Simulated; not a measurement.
# Zn4S4, PBE0: a self-consistent calculation at fixed positions

Program: an electronic-structure code (development build), plane waves with its own PAW datasets. The cell is strained, with displaced atoms. It was generated, and needn't be a real material.

## Input

Lengths are in Å, energies in eV and positions fractional. Keys for the starting density, mixing and convergence are left out.

```yaml
crystal:
  lattice:
    - [5.515299, 3.367074, 0.133884]
    - [-1.792964, 3.28832, -0.021582]
    - [3.78144, 0.072064, 6.23608]
  atoms:
    - { symbol: Zn, position: [0.169553, 0.49169, 0.988057] }
    - { symbol: Zn, position: [0.667477, 0.989229, 0.991656] }
    - { symbol: Zn, position: [0.078368, 0.243392, 0.497725] }
    - { symbol: Zn, position: [0.579009, 0.766965, 0.516115] }
    - { symbol: S, position: [0.458177, 0.191857, 0.391704] }
    - { symbol: S, position: [0.973449, 0.679287, 0.362541] }
    - { symbol: S, position: [0.37923, 0.928819, 0.867794] }
    - { symbol: S, position: [0.896832, 0.436747, 0.875641] }
kpoints:
  mp_grid: { grid: [2, 4, 2], shift: [0, 0, 0] }
magnetization:
  spin_polarized: false
scf:
  occupations: { method: cold, width: 0.2244 }
hamiltonian:
  pseudopotentials: { kind: paw }
  xc: pbe0
basis:
  ecutwfc: 420
```

## Result

The hybrid ran on the mesh above. Its free energy and density were then corrected to a 3×5×3 mesh, by adding the change that a PBE run showed between the two meshes.

- Free energy: -16893.9922 eV per cell, -2111.7490 eV per atom (its zero depends on the PAW datasets)
- Valence electrons: 72
- k-points at the start of the run: 12
- Spin: not polarised

Electrons near each atom are the smooth valence density's integral over a sphere (radii in Å: Zn 1.40, S 1.32). The spheres may overlap, only waves up to 11 Å⁻¹ are summed, and the values aren't ionic charges.

| Atom | Electrons |
|---|---|
| Zn 1 | 11.75 |
| Zn 2 | 11.43 |
| Zn 3 | 11.60 |
| Zn 4 | 11.70 |
| S 5 | 5.53 |
| S 6 | 5.54 |
| S 7 | 5.65 |
| S 8 | 5.57 |

Long-wave Fourier components of the smooth valence density, as its integral over the cell times exp(-iG·r), in electrons:

| h k l | d, Å | Re | Im |
|---|---|---|---|
| 0 0 1 | 6.154 | -0.25 | 2.53 |
| 1 0 1 | 5.814 | 0.59 | -1.29 |
| 1 0 0 | 5.617 | 0.33 | -0.89 |
| 0 1 -1 | 3.592 | -0.63 | 0.48 |
| 0 1 0 | 3.566 | 1.03 | 0.16 |
| 1 0 2 | 3.529 | 1.04 | 2.25 |
| 1 0 -1 | 3.398 | 0.59 | 1.34 |
| 1 1 0 | 3.307 | -24.8 | -0.94 |
| 2 0 1 | 3.225 | -22.8 | -1.36 |
| 1 -1 1 | 3.169 | -22.9 | -0.40 |
| 0 0 2 | 3.077 | 33.8 | 11.8 |
| 1 1 1 | 2.925 | 5.84 | 21.6 |
| 2 0 2 | 2.907 | -5.89 | -24.4 |
| 1 1 -1 | 2.901 | -5.88 | 22.6 |

This state isn't known to be the ground state.
